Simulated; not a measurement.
# ZrGaPd, r2SCAN with spin-orbit coupling: a self-consistent calculation at fixed positions

Program: an electronic-structure code (development build), plane waves with its own PAW datasets. The cell is a known structure type with other elements put in, then strained and with its atoms displaced. It was generated, and needn't be a real material.

## Input

Lengths are in Å, energies in eV and positions fractional. Keys for the starting density, mixing and convergence are left out.

```yaml
crystal:
  lattice:
    - [0.011374, 3.114045, 3.093586]
    - [3.029458, 0.047864, 3.057096]
    - [2.999219, 3.047317, 0.078103]
  atoms:
    - { symbol: Zr, position: [0.003226, 0.998749, 0.007536] }
    - { symbol: Ga, position: [0.251319, 0.234696, 0.269437] }
    - { symbol: Pd, position: [0.499009, 0.494945, 0.494225] }
kpoints:
  mp_grid: { grid: [5, 5, 5], shift: [0.0, 0.0, 0.5] }
magnetization:
  noncollinear: true
  spin_orbit: true
scf:
  occupations: { method: fermi_dirac, width: 0.0657 }
hamiltonian:
  pseudopotentials: { kind: paw_fr }
  xc: r2scan
basis:
  ecutwfc: 500
```

## Result

- Free energy: -14957.2933 eV per cell, -4985.7644 eV per atom (its zero depends on the PAW datasets)
- Energy extrapolated to zero smearing: -14957.2736 eV per cell
- Valence electrons: 43
- k-points at the start of the run: 63
- Spin: spinor wavefunctions, with every site's spin moment under 0.01 μB

Electrons near each atom are the smooth valence density's integral over a sphere (radii in Å: Zr 1.40, Ga 1.40, Pd 1.40). The spheres may overlap, only waves up to 11 Å⁻¹ are summed, and the values aren't ionic charges.

| Atom | Electrons |
|---|---|
| Zr 1 | 10.01 |
| Ga 2 | 12.63 |
| Pd 3 | 17.43 |

Long-wave Fourier components of the smooth valence density, as its integral over the cell times exp(-iG·r), in electrons:

| h k l | d, Å | Re | Im |
|---|---|---|---|
| 1 1 1 | 3.555 | -5.78 | 8.51 |
| 1 0 0 | 3.537 | -6.22 | -10.1 |
| 0 1 0 | 3.482 | -5.16 | -10.1 |
| 0 0 1 | 3.436 | -7.30 | -10.5 |
| 1 0 1 | 3.055 | 8.59 | 1.31 |
| 1 1 0 | 3.034 | 8.48 | -0.44 |
| 0 1 1 | 3.008 | 8.33 | 0.81 |
| 2 1 1 | 2.195 | 19.5 | 0.06 |
| 1 2 1 | 2.151 | 19.0 | 1.12 |
| 1 -1 0 | 2.151 | 19.1 | -1.06 |
| 1 1 2 | 2.136 | 18.8 | -0.64 |
| 1 0 -1 | 2.122 | 18.7 | 0.69 |
| 0 1 -1 | 2.114 | 18.5 | 1.72 |
| 2 0 1 | 1.859 | -2.87 | 5.84 |

This state isn't known to be the ground state.
